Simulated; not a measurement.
# Cu5Er, PBE: a self-consistent calculation at fixed positions

Program: an electronic-structure code (development build), plane waves with its own PAW datasets. The cell matches entry 1524136 of the Crystallography Open Database, at 1.034 times its volume per atom.

## Input

Lengths are in Å, energies in eV and positions fractional. Keys for the starting density, mixing and convergence are left out.

```yaml
crystal:
  lattice:
    - [0.0, 3.54051911, 3.54051911]
    - [3.54051911, 0.0, 3.54051911]
    - [3.54051911, 3.54051911, 0.0]
  atoms:
    - { symbol: Cu, position: [0.625, 0.625, 0.625], spin: 1.0 }
    - { symbol: Cu, position: [0.125, 0.625, 0.625], spin: 1.0 }
    - { symbol: Cu, position: [0.625, 0.625, 0.125], spin: 1.0 }
    - { symbol: Cu, position: [0.625, 0.125, 0.625], spin: 1.0 }
    - { symbol: Cu, position: [0.25, 0.25, 0.25], spin: 1.0 }
    - { symbol: Er, position: [0.0, 0.0, 0.0], spin: 3.0 }
kpoints:
  mp_grid: { grid: [5, 5, 5], shift: [0.0, 0.0, 0.0] }
magnetization:
  spin_polarized: true
scf:
  occupations: { method: cold, width: 0.0759 }
hamiltonian:
  pseudopotentials: { kind: paw }
  xc: pbe
basis:
  ecutwfc: 420
```

## Result

- Free energy: -45213.8330 eV per cell, -7535.6388 eV per atom (its zero depends on the PAW datasets)
- Energy extrapolated to zero smearing: -45213.8325 eV per cell
- Valence electrons: 117
- k-points at the start of the run: 63 (the crystal's symmetry wasn't imposed)
- Spin: collinear
- Total spin moment of the cell: about 2.2 μB

Electrons near each atom are the smooth valence density's integral over a sphere (radii in Å: Cu 1.40, Er 1.40). The spheres may overlap, only waves up to 11 Å⁻¹ are summed, and the values aren't ionic charges. The spin moments are the program's own, from other spheres that don't overlap.

| Atom | Electrons | Spin moment, μB |
|---|---|---|
| Cu 1 | 18.66 | -0.05 |
| Cu 2 | 18.66 | -0.05 |
| Cu 3 | 18.66 | -0.05 |
| Cu 4 | 18.66 | -0.05 |
| Cu 5 | 18.15 | -0.04 |
| Er 6 | 19.87 | 2.57 |

Long-wave Fourier components of the smooth valence density, as its integral over the cell times exp(-iG·r), in electrons:

| h k l | d, Å | Re | Im |
|---|---|---|---|
| 1 1 1 | 4.088 | -5.97 | -6.75 |
| 0 1 0 | 4.088 | -5.97 | 6.75 |
| 1 0 0 | 4.088 | -5.98 | 6.75 |
| 0 0 1 | 4.088 | -5.97 | 6.75 |
| 0 1 1 | 3.541 | 0.34 | 0.00 |
| 1 0 1 | 3.541 | 0.34 | 0.00 |
| 1 1 0 | 3.541 | 0.34 | 0.00 |
| 1 2 1 | 2.503 | 25.9 | 0.00 |
| 2 1 1 | 2.503 | 25.9 | 0.00 |
| 1 1 2 | 2.503 | 25.9 | 0.00 |
| 1 -1 0 | 2.503 | 25.9 | 0.00 |
| 0 1 -1 | 2.503 | 25.9 | 0.00 |
| 1 0 -1 | 2.503 | 25.9 | 0.00 |
| 0 1 2 | 2.135 | 27.8 | 28.8 |

This state isn't known to be the ground state. An open f shell has many self-consistent states, and a run often ends in a higher one.
